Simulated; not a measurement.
# P2Ni2YCd2Hf, r2SCAN: a self-consistent calculation at fixed positions

Program: an electronic-structure code (development build), plane waves with its own PAW datasets. The cell is a stack of two films. It was generated, and needn't be a real material.

## Input

Lengths are in Å, energies in eV and positions fractional. Keys for the starting density, mixing and convergence are left out.

```yaml
crystal:
  lattice:
    - [4.825505, -0.003303, 0.009424]
    - [0.947313, -3.909331, -0.020627]
    - [0.014835, 0.043702, 7.565976]
  atoms:
    - { symbol: P, position: [0.068134, 0.757263, 0.42784] }
    - { symbol: P, position: [0.306253, 0.119022, 0.065094] }
    - { symbol: Ni, position: [0.125884, 0.657138, 0.126073] }
    - { symbol: Ni, position: [0.241064, 0.158478, 0.366322] }
    - { symbol: "Y", position: [0.687146, 0.394736, 0.243512] }
    - { symbol: Cd, position: [0.536987, 0.273418, 0.867753] }
    - { symbol: Cd, position: [0.047722, 0.747178, 0.838707] }
    - { symbol: Hf, position: [0.568812, 0.734495, 0.669059] }
kpoints:
  mp_grid: { grid: [4, 5, 3], shift: [0.5, 0.0, 0.5] }
magnetization:
  spin_polarized: false
scf:
  occupations: { method: fermi_dirac }
  lower_state_search: "off"
hamiltonian:
  pseudopotentials: { kind: paw }
  xc: r2scan
basis:
  ecutwfc: 500
```

## Result

- Free energy: -49335.5307 eV per cell, -6166.9413 eV per atom (its zero depends on the PAW datasets)
- Energy extrapolated to zero smearing: -49335.4561 eV per cell
- Valence electrons: 123
- k-points at the start of the run: 30
- Spin: not polarised

Electrons near each atom are the smooth valence density's integral over a sphere (radii in Å: P 1.39, Ni 1.38, Y 1.40, Cd 1.40, Hf 1.40). The spheres may overlap, only waves up to 11 Å⁻¹ are summed, and the values aren't ionic charges.

| Atom | Electrons |
|---|---|
| P 1 | 4.87 |
| P 2 | 5.47 |
| Ni 3 | 18.34 |
| Ni 4 | 18.11 |
| Y 5 | 8.94 |
| Cd 6 | 19.64 |
| Cd 7 | 19.17 |
| Hf 8 | 24.07 |

Long-wave Fourier components of the smooth valence density, as its integral over the cell times exp(-iG·r), in electrons:

| h k l | d, Å | Re | Im |
|---|---|---|---|
| 0 0 1 | 7.566 | 11.7 | 12.5 |
| 1 0 0 | 4.689 | -8.86 | -16.6 |
| 1 0 1 | 3.997 | -10.3 | -23.7 |
| 1 0 -1 | 3.974 | 30.7 | 18.3 |
| 0 1 0 | 3.909 | -7.82 | 16.7 |
| 0 0 2 | 3.783 | -23.6 | 11.8 |
| 0 1 -1 | 3.489 | 11.7 | 1.34 |
| 0 1 1 | 3.456 | -32.3 | 2.27 |
| 1 1 0 | 3.427 | -1.29 | 13.6 |
| 1 1 -1 | 3.128 | 20.4 | 32.5 |
| 1 1 1 | 3.115 | 10.8 | 40.2 |
| 1 0 2 | 2.954 | 16.2 | -2.18 |
| 1 0 -2 | 2.935 | -3.92 | -11.8 |
| 0 1 -2 | 2.734 | -29.5 | -21.9 |

This state isn't known to be the ground state.
